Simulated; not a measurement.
# Ni2Gd2, PBE: a self-consistent calculation at fixed positions

Program: an electronic-structure code (development build), plane waves with its own PAW datasets. The cell is a known structure type with other elements put in, at an estimated volume. It was generated, and needn't be a real material.

## Input

Lengths are in Å, energies in eV and positions fractional. Keys for the starting density, mixing and convergence are left out.

```yaml
crystal:
  lattice:
    - [3.49922641, 3.49922641, 0.0]
    - [3.49922641, -3.49922641, 0.0]
    - [0.0, 0.0, 3.49922641]
  atoms:
    - { symbol: Ni, position: [0.0, 0.5, 0.5] }
    - { symbol: Ni, position: [0.5, 0.0, 0.5] }
    - { symbol: Gd, position: [0.0, 0.0, 0.0] }
    - { symbol: Gd, position: [0.5, 0.5, 0.0] }
kpoints:
  mp_grid: { grid: [4, 4, 5], shift: [0.5, 0.5, 0.0] }
magnetization:
  spin_polarized: true
scf:
  occupations: { method: fermi_dirac, width: 0.0103 }
hamiltonian:
  pseudopotentials: { kind: paw }
  xc: pbe
basis:
  ecutwfc: 420
```

## Result

- Free energy: -30345.0772 eV per cell, -7586.2693 eV per atom (its zero depends on the PAW datasets)
- Energy extrapolated to zero smearing: -30345.0757 eV per cell
- Valence electrons: 72
- k-points at the start of the run: 9
- Spin: collinear
- Total spin moment of the cell: about 14.6 μB

Electrons near each atom are the smooth valence density's integral over a sphere (radii in Å: Ni 1.38, Gd 1.40). The spheres may overlap, only waves up to 11 Å⁻¹ are summed, and the values aren't ionic charges. The spin moments are the program's own, from other spheres that don't overlap.

| Atom | Electrons | Spin moment, μB |
|---|---|---|
| Ni 1 | 17.39 | 0.10 |
| Ni 2 | 17.39 | 0.10 |
| Gd 3 | 15.68 | 7.00 |
| Gd 4 | 15.68 | 7.00 |

Long-wave Fourier components of the smooth valence density, as the integral over the cell of the density times exp(-iG·r), in electrons:

| h k l | d, Å | Re | Im |
|---|---|---|---|
| 1 1 0 | 3.499 | -5.77 | 0.00 |
| 0 0 1 | 3.499 | -5.76 | 0.00 |
| 1 -1 0 | 3.499 | -5.77 | 0.00 |
| 1 1 1 | 2.474 | 41.6 | 0.00 |
| 1 1 -1 | 2.474 | 41.6 | 0.00 |
| 2 0 0 | 2.474 | 41.6 | 0.00 |
| 0 2 0 | 2.474 | 41.6 | 0.00 |
| 1 -1 1 | 2.474 | 41.6 | 0.00 |
| 1 -1 -1 | 2.474 | 41.6 | 0.00 |
| 2 0 1 | 2.020 | -7.65 | 0.00 |
| 2 0 -1 | 2.020 | -7.65 | 0.00 |
| 0 2 1 | 2.020 | -7.65 | 0.00 |
| 0 2 -1 | 2.020 | -7.65 | 0.00 |
| 2 2 0 | 1.750 | 28.8 | 0.00 |

This state isn't known to be the ground state.
